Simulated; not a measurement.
# TbN, PBE +U: a self-consistent calculation at fixed positions

Program: an electronic-structure code (development build), plane waves with its own PAW datasets. The cell is a known structure type with other elements put in, at an estimated volume. It was generated, and needn't be a real material.

## Input

Lengths are in Å, energies in eV and positions fractional. Keys for the starting density, mixing and convergence are left out.

```yaml
crystal:
  lattice:
    - [0.0, 2.3992569, 2.3992569]
    - [2.3992569, 0.0, 2.3992569]
    - [2.3992569, 2.3992569, 0.0]
  atoms:
    - { symbol: Tb, position: [0.0, 0.0, 0.0], spin: 6.0 }
    - { symbol: "N", position: [0.5, 0.5, 0.5] }
kpoints:
  mp_grid: { grid: [6, 6, 6], shift: [0.0, 0.0, 0.0] }
magnetization:
  spin_polarized: true
scf:
  occupations: { method: gaussian, width: 0.0393 }
hamiltonian:
  pseudopotentials: { kind: paw }
  xc: pbe
  hubbard:
    projectors: all-electron-ortho-atomic
    sites: [{ species: Tb, l: f, u_eff: 4.32 }]
basis:
  ecutwfc: 420
```

## Result

- Free energy: -10330.4843 eV per cell, -5165.2422 eV per atom (its zero depends on the PAW datasets)
- Energy extrapolated to zero smearing: -10330.4843 eV per cell
- Valence electrons: 24
- k-points at the start of the run: 16
- Spin: collinear
- Total spin moment of the cell: about 6.0 μB

Electrons near each atom are the smooth valence density's integral over a sphere (radii in Å: Tb 1.40, N 1.02). The spheres may overlap, only waves up to 11 Å⁻¹ are summed, and the values aren't ionic charges. The spin moments are the program's own, from other spheres that don't overlap.

| Atom | Electrons | Spin moment, μB |
|---|---|---|
| Tb 1 | 17.00 | 5.92 |
| N 2 | 4.91 | -0.09 |

Eigenvalues of the Hubbard occupation matrices (spin up; spin down):

- Tb 1 4f: 1.00 1.00 1.00 1.00 1.00 1.00 1.00; 0.01 0.01 0.01 0.02 0.02 0.02 0.99

Long-wave Fourier components of the smooth valence density, as its integral over the cell times exp(-iG·r), in electrons:

| h k l | d, Å | Re | Im |
|---|---|---|---|
| 0 0 1 | 2.770 | 7.54 | 0.00 |
| 0 1 0 | 2.770 | 7.54 | 0.00 |
| 1 0 0 | 2.770 | 7.54 | 0.00 |
| 1 1 1 | 2.770 | 7.54 | 0.00 |
| 0 1 1 | 2.399 | 12.2 | 0.00 |
| 1 0 1 | 2.399 | 12.2 | 0.00 |
| 1 1 0 | 2.399 | 12.2 | 0.00 |
| 0 1 -1 | 1.696 | 7.27 | 0.00 |
| 1 0 -1 | 1.696 | 7.27 | 0.00 |
| 1 1 2 | 1.696 | 7.27 | 0.00 |
| 1 2 1 | 1.696 | 7.27 | 0.00 |
| 1 -1 0 | 1.696 | 7.27 | 0.00 |
| 2 1 1 | 1.696 | 7.27 | 0.00 |
| 0 1 2 | 1.447 | 3.36 | 0.00 |

This state isn't known to be the ground state. An open f shell has many self-consistent states, and a run often ends in a higher one.
